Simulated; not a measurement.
# LiAg2In, a composed functional: a self-consistent calculation at fixed positions

Program: an electronic-structure code (development build), plane waves with its own PAW datasets. The cell is a known structure type with other elements put in, at an estimated volume, with no exact symmetry. It was generated, and needn't be a real material.

## Input

Lengths are in Å, energies in eV and positions fractional. Keys for the starting density, mixing and convergence are left out.

```yaml
crystal:
  lattice:
    - [-0.02634431, 3.30277531, 3.34095346]
    - [3.16039403, 0.09686679, 3.21774236]
    - [3.19327766, 3.21244783, 0.06398317]
  atoms:
    - { symbol: Li, position: [0.066866, 0.992493, 0.990422] }
    - { symbol: Ag, position: [0.339906, 0.186358, 0.24823] }
    - { symbol: Ag, position: [0.790772, 0.798707, 0.658273] }
    - { symbol: In, position: [0.467006, 0.573954, 0.542457] }
kpoints:
  mp_grid: { grid: [5, 5, 5], shift: [0.0, 0.5, 0.5] }
magnetization:
  spin_polarized: false
scf:
  occupations: { method: fermi_dirac }
  lower_state_search: "off"
hamiltonian:
  pseudopotentials: { kind: paw }
  xc: { exchange: r2scan, correlation: pbesol }
basis:
  ecutwfc: 500
```

## Result

- Free energy: -21050.3938 eV per cell, -5262.5984 eV per atom (its zero depends on the PAW datasets)
- Energy extrapolated to zero smearing: -21050.3767 eV per cell
- Valence electrons: 54
- k-points at the start of the run: 63
- Spin: not polarised

Electrons near each atom are the smooth valence density's integral over a sphere (radii in Å: Li 1.40, Ag 1.40, In 1.40). The spheres may overlap, only waves up to 11 Å⁻¹ are summed, and the values aren't ionic charges.

| Atom | Electrons |
|---|---|
| Li 1 | 2.91 |
| Ag 2 | 18.41 |
| Ag 3 | 18.26 |
| In 4 | 11.91 |

Long-wave Fourier components of the smooth valence density, as the integral over the cell of the density times exp(-iG·r), in electrons:

| h k l | d, Å | Re | Im |
|---|---|---|---|
| 1 0 0 | 3.803 | -11.0 | -0.93 |
| 1 1 1 | 3.762 | -3.34 | 3.67 |
| 0 0 1 | 3.665 | -14.1 | 0.13 |
| 0 1 0 | 3.615 | 4.10 | 4.50 |
| 1 1 0 | 3.243 | -14.8 | 6.53 |
| 1 0 1 | 3.205 | -14.0 | 1.63 |
| 0 1 1 | 3.190 | -17.0 | -14.0 |
| 2 1 1 | 2.349 | 24.2 | -12.0 |
| 1 0 -1 | 2.295 | 21.4 | -10.8 |
| 1 1 2 | 2.264 | 23.2 | -0.33 |
| 1 -1 0 | 2.258 | 20.9 | -4.75 |
| 1 2 1 | 2.253 | 23.2 | -5.44 |
| 0 1 -1 | 2.216 | 21.7 | -4.81 |
| 2 1 0 | 1.992 | -4.22 | -0.29 |

This state isn't known to be the ground state.
